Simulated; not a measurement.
# Ta2Zr4, a composed functional: a self-consistent calculation at fixed positions

Program: an electronic-structure code (development build), plane waves with its own PAW datasets. The cell is a known structure type with other elements put in, at an estimated volume. It was generated, and needn't be a real material.

## Input

Lengths are in Å, energies in eV and positions fractional. Keys for the starting density, mixing and convergence are left out.

```yaml
crystal:
  lattice:
    - [0.0, 3.781994, 3.781994]
    - [3.781994, 0.0, 3.781994]
    - [3.781994, 3.781994, 0.0]
  atoms:
    - { symbol: Ta, position: [0.0, 0.0, 0.0] }
    - { symbol: Ta, position: [0.25, 0.25, 0.25] }
    - { symbol: Zr, position: [0.625, 0.625, 0.625] }
    - { symbol: Zr, position: [0.125, 0.625, 0.625] }
    - { symbol: Zr, position: [0.625, 0.625, 0.125] }
    - { symbol: Zr, position: [0.625, 0.125, 0.625] }
kpoints:
  mp_grid: { grid: [3, 3, 3], shift: [0, 0, 0] }
magnetization:
  spin_polarized: false
scf:
  occupations: { method: fermi_dirac }
hamiltonian:
  pseudopotentials: { kind: paw }
  xc:
    exchange: pbe
    correlation: pbe
    exx: { coeff: 0.29, omega: 0.317 }
basis:
  ecutwfc: 420
```

## Result

The hybrid ran on the mesh above. Its free energy and density were then corrected to a 4×4×4 mesh, by adding the change that a PBE run showed between the two meshes.

- Free energy: -36606.6176 eV per cell, -6101.1029 eV per atom (its zero depends on the PAW datasets)
- Valence electrons: 74
- k-points at the start of the run: 4
- Spin: not polarised

Electrons near each atom are the smooth valence density's integral over a sphere (radii in Å: Ta 1.40, Zr 1.40). The spheres may overlap, only waves up to 11 Å⁻¹ are summed, and the values aren't ionic charges.

| Atom | Electrons |
|---|---|
| Ta 1 | 11.02 |
| Ta 2 | 11.02 |
| Zr 3 | 10.74 |
| Zr 4 | 10.74 |
| Zr 5 | 10.74 |
| Zr 6 | 10.74 |

Long-wave Fourier components of the smooth valence density, as its integral over the cell times exp(-iG·r), in electrons:

| h k l | d, Å | Re | Im |
|---|---|---|---|
| 0 0 1 | 4.367 | -2.71 | 2.71 |
| 0 1 0 | 4.367 | -2.71 | 2.71 |
| 1 0 0 | 4.367 | -2.71 | 2.71 |
| 1 1 1 | 4.367 | -2.71 | -2.71 |
| 0 1 -1 | 2.674 | 11.1 | 0.00 |
| 1 0 -1 | 2.674 | 11.1 | 0.00 |
| 1 1 2 | 2.674 | 11.1 | 0.00 |
| 1 2 1 | 2.674 | 11.1 | 0.00 |
| 1 -1 0 | 2.674 | 11.1 | 0.00 |
| 2 1 1 | 2.674 | 11.1 | 0.00 |
| 0 1 2 | 2.281 | 9.93 | 9.93 |
| 0 2 1 | 2.281 | 9.93 | 9.93 |
| 1 0 2 | 2.281 | 9.93 | 9.93 |
| 1 1 -1 | 2.281 | 9.93 | -9.93 |

This state isn't known to be the ground state.
